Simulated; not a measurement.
# AlO4, PBE: a self-consistent calculation at fixed positions

Program: an electronic-structure code (development build), plane waves with its own PAW datasets. The system is an isolated atom, molecule or cluster in a periodic box.

## Input

Lengths are in Å, energies in eV and positions fractional. Keys for the starting density, mixing and convergence are left out.

```yaml
crystal:
  lattice:
    - [12.836294, 0.0, 0.0]
    - [0.0, 12.836294, 0.0]
    - [0.0, 0.0, 12.836294]
  atoms:
    - { symbol: Al, position: [0.5, 0.5, 0.5] }
    - { symbol: O, position: [0.575782387, 0.575782387, 0.575782387] }
    - { symbol: O, position: [0.575782387, 0.424217613, 0.424217613] }
    - { symbol: O, position: [0.424217613, 0.575782387, 0.424217613] }
    - { symbol: O, position: [0.424217613, 0.424217613, 0.575782387] }
kpoints:
  mp_grid: { grid: [1, 1, 1], shift: [0.0, 0.0, 0.0] }
magnetization:
  spin_polarized: false
scf:
  occupations: { method: methfessel_paxton, width: 0.0928 }
  lower_state_search: "off"
hamiltonian:
  pseudopotentials: { kind: paw }
  xc: pbe
basis:
  ecutwfc: 420
```

## Result

- Free energy: -2793.7420 eV per cell, -558.7484 eV per atom (its zero depends on the PAW datasets)
- Energy extrapolated to zero smearing: -2793.7319 eV per cell
- Valence electrons: 27
- k-points at the start of the run: 1
- Spin: not polarised

Electrons near each atom are the smooth valence density's integral over a sphere (radii in Å: Al 1.40, O 0.95). The spheres may overlap, only waves up to 11 Å⁻¹ are summed, and the values aren't ionic charges.

| Atom | Electrons |
|---|---|
| Al 1 | 5.55 |
| O 2 | 5.35 |
| O 3 | 5.35 |
| O 4 | 5.35 |
| O 5 | 5.35 |

Long-wave Fourier components of the smooth valence density, as its integral over the cell times exp(-iG·r), in electrons:

| h k l | d, Å | Re | Im |
|---|---|---|---|
| 0 0 1 | 12.836 | -23.6 | 0.00 |
| 0 1 0 | 12.836 | -23.6 | 0.00 |
| 1 0 0 | 12.836 | -23.6 | 0.00 |
| 0 1 1 | 9.077 | 20.7 | 0.00 |
| 0 1 -1 | 9.077 | 20.7 | 0.00 |
| 1 0 1 | 9.077 | 20.7 | 0.00 |
| 1 0 -1 | 9.077 | 20.7 | 0.00 |
| 1 1 0 | 9.077 | 20.7 | 0.00 |
| 1 -1 0 | 9.077 | 20.7 | 0.00 |
| 1 1 1 | 7.411 | -18.1 | -2.28 |
| 1 1 -1 | 7.411 | -18.1 | 2.28 |
| 1 -1 1 | 7.411 | -18.1 | 2.28 |
| 1 -1 -1 | 7.411 | -18.1 | -2.28 |
| 0 0 2 | 6.418 | 14.8 | 0.00 |

This state isn't known to be the ground state.
